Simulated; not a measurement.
# O2S2Dy2Fe2, LDA +U: a self-consistent calculation at fixed positions

Program: an electronic-structure code (development build), plane waves with its own PAW datasets. The cell is a known structure type with other elements put in, at an estimated volume. It was generated, and needn't be a real material.

## Input

Lengths are in Å, energies in eV and positions fractional. Keys for the starting density, mixing and convergence are left out.

```yaml
crystal:
  lattice:
    - [3.8744102, 0.0, 0.0]
    - [0.0, 3.8744102, 0.0]
    - [0.0, 0.0, 8.29530192]
  atoms:
    - { symbol: O, position: [0.75, 0.25, 0.0], spin: 0.0 }
    - { symbol: O, position: [0.25, 0.75, 0.0], spin: 0.0 }
    - { symbol: S, position: [0.25, 0.25, 0.6678], spin: 0.0 }
    - { symbol: S, position: [0.75, 0.75, 0.3322], spin: 0.0 }
    - { symbol: Dy, position: [0.25, 0.25, 0.14671], spin: 5.0 }
    - { symbol: Dy, position: [0.75, 0.75, 0.85329], spin: 5.0 }
    - { symbol: Fe, position: [0.75, 0.25, 0.5], spin: 4.0 }
    - { symbol: Fe, position: [0.25, 0.75, 0.5], spin: 4.0 }
kpoints:
  mp_grid: { grid: [5, 5, 2], shift: [0.0, 0.0, 0.0] }
magnetization:
  spin_polarized: true
scf:
  occupations: { method: fermi_dirac, width: 0.0948 }
hamiltonian:
  pseudopotentials: { kind: paw }
  xc: lda
  hubbard:
    projectors: all-electron-ortho-atomic
    sites:
      - { species: Dy, l: f, u_eff: 6.87 }
      - { species: Fe, l: d, u_eff: 2.84 }
    double_counting: amf
basis:
  ecutwfc: 420
```

## Result

- Free energy: -32494.6827 eV per cell, -4061.8353 eV per atom (its zero depends on the PAW datasets)
- Energy extrapolated to zero smearing: -32494.6601 eV per cell
- Valence electrons: 96
- k-points at the start of the run: 26 (the crystal's symmetry wasn't imposed)
- Spin: collinear
- Total spin moment of the cell: about 7.7 μB

Electrons near each atom are the smooth valence density's integral over a sphere (radii in Å: O 0.95, S 1.32, Dy 1.40, Fe 1.40). The spheres may overlap, only waves up to 11 Å⁻¹ are summed, and the values aren't ionic charges. The spin moments are the program's own, from other spheres that don't overlap.

| Atom | Electrons | Spin moment, μB |
|---|---|---|
| O 1 | 5.69 | 0.01 |
| O 2 | 5.69 | 0.01 |
| S 3 | 5.49 | 0.09 |
| S 4 | 5.49 | 0.09 |
| Dy 5 | 17.78 | 0.98 |
| Dy 6 | 17.78 | 0.98 |
| Fe 7 | 15.71 | 2.61 |
| Fe 8 | 15.71 | 2.61 |

Long-wave Fourier components of the smooth valence density, as its integral over the cell times exp(-iG·r), in electrons:

| h k l | d, Å | Re | Im |
|---|---|---|---|
| 0 0 1 | 8.295 | -1.72 | 0.00 |
| 0 0 2 | 4.148 | 24.9 | 0.00 |
| 0 1 1 | 3.510 | -16.3 | 0.00 |
| 0 1 -1 | 3.510 | 16.3 | 0.00 |
| 1 0 1 | 3.510 | -16.3 | 0.00 |
| 1 0 -1 | 3.510 | 16.3 | 0.00 |
| 0 1 2 | 2.831 | -27.0 | 0.00 |
| 0 1 -2 | 2.831 | 27.0 | 0.00 |
| 1 0 2 | 2.831 | -27.0 | 0.00 |
| 1 0 -2 | 2.831 | 27.0 | 0.00 |
| 0 0 3 | 2.765 | -30.5 | 0.00 |
| 1 1 0 | 2.740 | 2.40 | 0.00 |
| 1 -1 0 | 2.740 | -2.41 | 0.00 |
| 1 1 1 | 2.601 | -24.4 | 0.00 |

This state isn't known to be the ground state. An open f shell has many self-consistent states, and a run often ends in a higher one.
